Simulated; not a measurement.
# F3MoTe, PBE with spin-orbit coupling: a self-consistent calculation at fixed positions

Program: an electronic-structure code (development build), plane waves with its own PAW datasets. The cell is a crystal's, with a point defect. It was generated, and needn't be a real material.

## Input

Lengths are in Å, energies in eV and positions fractional. Keys for the starting density, mixing and convergence are left out.

```yaml
crystal:
  lattice:
    - [4.766687, 0.010799, 0.001378]
    - [0.010799, 4.82508, 0.029177]
    - [0.001378, 0.029177, 4.837097]
  atoms:
    - { symbol: F, position: [0.496544, 0.996654, 0.005467] }
    - { symbol: F, position: [0.026167, 0.400179, 0.069182] }
    - { symbol: F, position: [0.95196, 0.055949, 0.425002] }
    - { symbol: Mo, position: [0.016755, 0.998184, 0.010053], spin: 2, spin_axis: [0.00028, 0.00603, 0.99998] }
    - { symbol: Te, position: [0.485994, 0.427381, 0.551532] }
kpoints:
  mp_grid: { grid: [4, 4, 4], shift: [0.5, 0.0, 0.5] }
magnetization:
  noncollinear: true
  spin_orbit: true
scf:
  occupations: { method: fermi_dirac, width: 0.049 }
hamiltonian:
  pseudopotentials: { kind: paw_fr }
  xc: pbe
basis:
  ecutwfc: 420
```

## Result

- Free energy: -14360.8257 eV per cell, -2872.1651 eV per atom (its zero depends on the PAW datasets)
- Energy extrapolated to zero smearing: -14360.8145 eV per cell
- Valence electrons: 51
- k-points at the start of the run: 64
- Spin: spinor wavefunctions
- Total spin moment of the cell: about (-0.3, 0.3, 1.1) μB

Electrons near each atom are the smooth valence density's integral over a sphere (radii in Å: F 0.96, Mo 1.40, Te 1.40). The spheres may overlap, only waves up to 11 Å⁻¹ are summed, and the values aren't ionic charges. The spin moments are the program's own, under a smooth weight round each atom that overlaps its neighbours', so an atom can show some of a neighbour's spin and they needn't add up to the total.

| Atom | Electrons | Spin moment (x, y, z), μB |
|---|---|---|
| F 1 | 6.62 | -0.02, 0.01, 0.05 |
| F 2 | 6.67 | -0.05, 0.04, 0.15 |
| F 3 | 6.64 | -0.03, 0.03, 0.09 |
| Mo 4 | 12.17 | -0.63, 0.58, 1.93 |
| Te 5 | 13.79 | 0.22, -0.23, -0.68 |

Long-wave Fourier components of the smooth valence density, as its integral over the cell times exp(-iG·r), in electrons:

| h k l | d, Å | Re | Im |
|---|---|---|---|
| 0 0 1 | 4.837 | 5.04 | -2.52 |
| 0 1 0 | 4.825 | 6.48 | -11.3 |
| 1 0 0 | 4.767 | 3.88 | -1.49 |
| 0 1 1 | 3.437 | 13.2 | -1.10 |
| 1 1 0 | 3.398 | 12.0 | 1.30 |
| 1 0 1 | 3.396 | 13.1 | -11.1 |
| 0 1 -1 | 3.395 | 14.7 | 7.34 |
| 1 0 -1 | 3.394 | 11.9 | 5.99 |
| 1 -1 0 | 3.383 | 12.7 | 3.03 |
| 1 1 1 | 2.792 | -16.8 | -5.49 |
| 1 -1 -1 | 2.783 | -16.9 | 0.80 |
| 1 1 -1 | 2.769 | -11.5 | -8.74 |
| 1 -1 1 | 2.762 | -9.01 | 4.66 |
| 0 0 2 | 2.418 | 22.6 | -5.40 |

This state isn't known to be the ground state.
